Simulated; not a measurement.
# MoO6CoSr2, r2SCAN +U: a self-consistent calculation at fixed positions

Program: an electronic-structure code (development build), plane waves with its own PAW datasets. The cell matches entry 1541625 of the Crystallography Open Database, at 0.992 times its volume per atom.

## Input

Lengths are in Å, energies in eV and positions fractional. Keys for the starting density, mixing and convergence are left out.

```yaml
crystal:
  lattice:
    - [0.0, 3.948834, 3.948834]
    - [3.948834, 0.0, 3.948834]
    - [3.948834, 3.948834, 0.0]
  atoms:
    - { symbol: Mo, position: [0.0, 0.0, 0.0] }
    - { symbol: O, position: [0.75, 0.25, 0.25] }
    - { symbol: O, position: [0.25, 0.75, 0.25] }
    - { symbol: O, position: [0.25, 0.75, 0.75] }
    - { symbol: O, position: [0.75, 0.25, 0.75] }
    - { symbol: O, position: [0.25, 0.25, 0.75] }
    - { symbol: O, position: [0.75, 0.75, 0.25] }
    - { symbol: Co, position: [0.5, 0.5, 0.5] }
    - { symbol: Sr, position: [0.25, 0.25, 0.25] }
    - { symbol: Sr, position: [0.75, 0.75, 0.75] }
kpoints:
  mp_grid: { grid: [4, 4, 4], shift: [0.0, 0.0, 0.0] }
magnetization:
  spin_polarized: true
scf:
  occupations: { method: fermi_dirac, width: 0.1037 }
hamiltonian:
  pseudopotentials: { kind: paw }
  xc: r2scan
  hubbard:
    projectors: atomic
    sites:
      - { species: Co, l: d, u: 2.87, j: 0.95 }
      - { species: Mo, l: d, u: 3.08, j: 0.41 }
    double_counting: amf
basis:
  ecutwfc: 500
```

## Result

- Free energy: -20631.0003 eV per cell, -2063.1000 eV per atom (its zero depends on the PAW datasets)
- Energy extrapolated to zero smearing: -20630.9808 eV per cell
- Valence electrons: 87
- k-points at the start of the run: 36 (the crystal's symmetry wasn't imposed)
- Spin: collinear
- Total spin moment of the cell: about -1.0 μB

Electrons near each atom are the smooth valence density's integral over a sphere (radii in Å: Mo 1.40, O 0.95, Co 1.39, Sr 1.40). The spheres may overlap, only waves up to 11 Å⁻¹ are summed, and the values aren't ionic charges. The spin moments are the program's own, from other spheres that don't overlap.

| Atom | Electrons | Spin moment, μB |
|---|---|---|
| Mo 1 | 13.27 | -0.09 |
| O 2 | 5.75 | -0.01 |
| O 3 | 5.75 | 0.01 |
| O 4 | 5.75 | -0.01 |
| O 5 | 5.75 | 0.01 |
| O 6 | 5.75 | -0.01 |
| O 7 | 5.75 | -0.01 |
| Co 8 | 17.15 | -0.77 |
| Sr 9 | 8.01 | 0.00 |
| Sr 10 | 8.01 | 0.00 |

Long-wave Fourier components of the smooth valence density, as its integral over the cell times exp(-iG·r), in electrons:

| h k l | d, Å | Re | Im |
|---|---|---|---|
| 0 1 0 | 4.560 | -4.29 | 0.00 |
| 1 0 0 | 4.560 | -4.28 | 0.00 |
| 0 0 1 | 4.560 | -4.28 | 0.00 |
| 1 1 1 | 4.560 | -4.29 | 0.00 |
| 0 1 1 | 3.949 | 21.4 | 0.00 |
| 1 0 1 | 3.949 | 21.5 | 0.00 |
| 1 1 0 | 3.949 | 21.4 | 0.00 |
| 1 -1 0 | 2.792 | 18.7 | 0.00 |
| 0 1 -1 | 2.792 | 18.7 | 0.00 |
| 1 0 -1 | 2.792 | 18.6 | 0.00 |
| 1 2 1 | 2.792 | 18.7 | 0.00 |
| 2 1 1 | 2.792 | 18.7 | 0.00 |
| 1 1 2 | 2.792 | 18.7 | 0.00 |
| 1 -1 1 | 2.381 | -5.29 | 0.00 |

This state isn't known to be the ground state.
